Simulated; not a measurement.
# Cs2VN2, a composed functional: a self-consistent calculation at fixed positions

Program: an electronic-structure code (development build), plane waves with its own PAW datasets. The cell is a known structure type with other elements put in, at an estimated volume. It was generated, and needn't be a real material.

## Input

Lengths are in Å, energies in eV and positions fractional. Keys for the starting density, mixing and convergence are left out.

```yaml
crystal:
  lattice:
    - [0.0, 4.26161189, 0.0]
    - [4.26161189, 0.0, 0.0]
    - [2.13080544, 2.13080544, -7.14633156]
  atoms:
    - { symbol: Cs, position: [0.3409, 0.3409, 0.3182] }
    - { symbol: Cs, position: [0.6591, 0.6591, 0.6818] }
    - { symbol: V, position: [0.0, 0.0, 0.0] }
    - { symbol: "N", position: [0.1449, 0.1449, 0.7102] }
    - { symbol: "N", position: [0.8551, 0.8551, 0.2898] }
kpoints:
  mp_grid: { grid: [5, 5, 3], shift: [0.0, 0.0, 0.5] }
magnetization:
  spin_polarized: false
scf:
  occupations: { method: fermi_dirac }
  lower_state_search: "off"
hamiltonian:
  pseudopotentials: { kind: paw }
  xc: { exchange: { pbe: 0.16, slater: 0.84 }, correlation: pbe }
basis:
  ecutwfc: 420
```

## Result

- Free energy: -14539.6283 eV per cell, -2907.9257 eV per atom (its zero depends on the PAW datasets)
- Energy extrapolated to zero smearing: -14539.4798 eV per cell
- Valence electrons: 41
- k-points at the start of the run: 24
- Spin: not polarised

Electrons near each atom are the smooth valence density's integral over a sphere (radii in Å: Cs 1.40, V 1.40, N 1.02). The spheres may overlap, only waves up to 11 Å⁻¹ are summed, and the values aren't ionic charges.

| Atom | Electrons |
|---|---|
| Cs 1 | 6.69 |
| Cs 2 | 6.69 |
| V 3 | 11.83 |
| N 4 | 4.45 |
| N 5 | 4.45 |

Long-wave Fourier components of the smooth valence density, as its integral over the cell times exp(-iG·r), in electrons:

| h k l | d, Å | Re | Im |
|---|---|---|---|
| 0 0 1 | 7.146 | 3.31 | 0.00 |
| 0 1 0 | 4.084 | 9.74 | 0.00 |
| 0 1 1 | 4.084 | 9.74 | 0.00 |
| 1 0 0 | 4.084 | 9.74 | 0.00 |
| 1 0 1 | 4.084 | 9.74 | 0.00 |
| 0 0 2 | 3.573 | -3.19 | 0.00 |
| 0 1 -1 | 3.176 | 8.60 | 0.00 |
| 1 0 -1 | 3.176 | 8.60 | 0.00 |
| 0 1 2 | 3.176 | 8.60 | 0.00 |
| 1 0 2 | 3.176 | 8.60 | 0.00 |
| 1 1 1 | 3.013 | 21.0 | 0.00 |
| 1 -1 0 | 3.013 | 21.0 | 0.00 |
| 1 1 0 | 2.777 | 4.18 | 0.00 |
| 1 1 2 | 2.777 | 4.18 | 0.00 |

This state isn't known to be the ground state.
